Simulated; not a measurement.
# Se2, r2SCAN: a self-consistent calculation at fixed positions

Program: an electronic-structure code (development build), plane waves with its own PAW datasets. The system is an isolated atom, molecule or cluster in a periodic box.

## Input

Lengths are in Å, energies in eV and positions fractional. Keys for the starting density, mixing and convergence are left out.

```yaml
crystal:
  lattice:
    - [12.946918, 0.0, 0.0]
    - [0.0, 13.276767, 0.0]
    - [0.0, 0.0, 11.537426]
  atoms:
    - { symbol: Se, position: [0.416764, 0.696989, 0.067562] }
    - { symbol: Se, position: [0.5351, 0.497762, 0.081629] }
kpoints:
  mp_grid: { grid: [1, 1, 1], shift: [0.0, 0.0, 0.0] }
magnetization:
  spin_polarized: false
scf:
  occupations: { method: fermi_dirac }
  lower_state_search: "off"
hamiltonian:
  pseudopotentials: { kind: paw }
  xc: r2scan
basis:
  ecutwfc: 500
```

## Result

- Free energy: -10951.7050 eV per cell, -5475.8525 eV per atom (its zero depends on the PAW datasets)
- Energy extrapolated to zero smearing: -10951.5647 eV per cell
- Valence electrons: 32
- k-points at the start of the run: 1
- Spin: not polarised

Electrons near each atom are the smooth valence density's integral over a sphere (radii in Å: Se 1.40). The spheres may overlap, only waves up to 11 Å⁻¹ are summed, and the values aren't ionic charges.

| Atom | Electrons |
|---|---|
| Se 1 | 14.45 |
| Se 2 | 14.45 |

Long-wave Fourier components of the smooth valence density, as its integral over the cell times exp(-iG·r), in electrons:

| h k l | d, Å | Re | Im |
|---|---|---|---|
| 0 1 0 | 13.277 | -20.8 | 14.6 |
| 1 0 0 | 12.947 | -28.7 | -4.38 |
| 0 0 1 | 11.537 | 27.6 | -14.0 |
| 1 1 0 | 9.269 | 26.4 | -13.1 |
| 1 -1 0 | 9.269 | 12.0 | 11.5 |
| 0 1 1 | 8.709 | -11.9 | 22.3 |
| 0 1 -1 | 8.709 | -23.5 | 3.39 |
| 1 0 1 | 8.614 | -26.2 | 8.62 |
| 1 0 -1 | 8.614 | -23.2 | -16.6 |
| 1 1 1 | 7.226 | 17.2 | -23.1 |
| 1 1 -1 | 7.226 | 28.1 | 0.23 |
| 1 -1 1 | 7.226 | 14.4 | 4.36 |
| 1 -1 -1 | 7.226 | 5.71 | 16.2 |
| 0 2 0 | 6.638 | 3.15 | -8.72 |

This state isn't known to be the ground state.
